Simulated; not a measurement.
# Si2SrPd2, PBE: a self-consistent calculation at fixed positions

Program: an electronic-structure code (development build), plane waves with its own PAW datasets. The cell is strained, with displaced atoms. It was generated, and needn't be a real material.

## Input

Lengths are in Å, energies in eV and positions fractional. Keys for the starting density, mixing and convergence are left out.

```yaml
crystal:
  lattice:
    - [0.013483, 4.42147, -0.083263]
    - [4.076306, 0.013483, -0.009929]
    - [2.05627, 2.312872, -4.848302]
  atoms:
    - { symbol: Si, position: [0.364876, 0.358872, 0.256593] }
    - { symbol: Si, position: [0.615605, 0.621183, 0.747336] }
    - { symbol: Sr, position: [0.97727, 0.991951, 0.00832] }
    - { symbol: Pd, position: [0.760736, 0.269501, 0.491776], spin: 1, spin_axis: [-0.48423, 0.8451, 0.22656] }
    - { symbol: Pd, position: [0.243238, 0.724499, 0.491104], spin: 1, spin_axis: [0.82737, 0.06067, 0.55838] }
kpoints:
  mp_grid: { grid: [5, 5, 4], shift: [0.5, 0.5, 0.0] }
magnetization:
  noncollinear: true
  spin_orbit: false
scf:
  occupations: { method: fermi_dirac }
hamiltonian:
  pseudopotentials: { kind: paw }
  xc: pbe
basis:
  ecutwfc: 420
```

## Result

- Free energy: -18764.7397 eV per cell, -3752.9479 eV per atom (its zero depends on the PAW datasets)
- Energy extrapolated to zero smearing: -18764.6914 eV per cell
- Valence electrons: 54
- k-points at the start of the run: 51
- Spin: spinor wavefunctions, with every site's spin moment under 0.01 μB

Electrons near each atom are the smooth valence density's integral over a sphere (radii in Å: Si 1.40, Sr 1.40, Pd 1.40). The spheres may overlap, only waves up to 11 Å⁻¹ are summed, and the values aren't ionic charges.

| Atom | Electrons |
|---|---|
| Si 1 | 3.81 |
| Si 2 | 3.66 |
| Sr 3 | 8.17 |
| Pd 4 | 17.62 |
| Pd 5 | 17.63 |

Long-wave Fourier components of the smooth valence density, as its integral over the cell times exp(-iG·r), in electrons:

| h k l | d, Å | Re | Im |
|---|---|---|---|
| 0 0 1 | 4.799 | -23.1 | -1.99 |
| 1 0 1 | 4.074 | 1.85 | 0.37 |
| 1 0 0 | 3.956 | 4.86 | 0.69 |
| 0 1 1 | 3.758 | 7.22 | 0.15 |
| 0 1 0 | 3.746 | -0.37 | 0.07 |
| 1 1 1 | 3.006 | -16.1 | -0.47 |
| 1 -1 0 | 2.987 | -16.4 | 1.15 |
| 1 0 2 | 2.640 | 6.16 | 0.31 |
| 1 1 2 | 2.582 | 23.5 | 2.59 |
| 1 -1 1 | 2.562 | 23.7 | 0.59 |
| 1 0 -1 | 2.545 | 3.40 | 0.84 |
| 0 1 2 | 2.522 | 1.52 | -0.53 |
| 1 1 0 | 2.514 | 22.9 | 0.81 |
| 0 1 -1 | 2.511 | 7.10 | 0.33 |

This state isn't known to be the ground state.
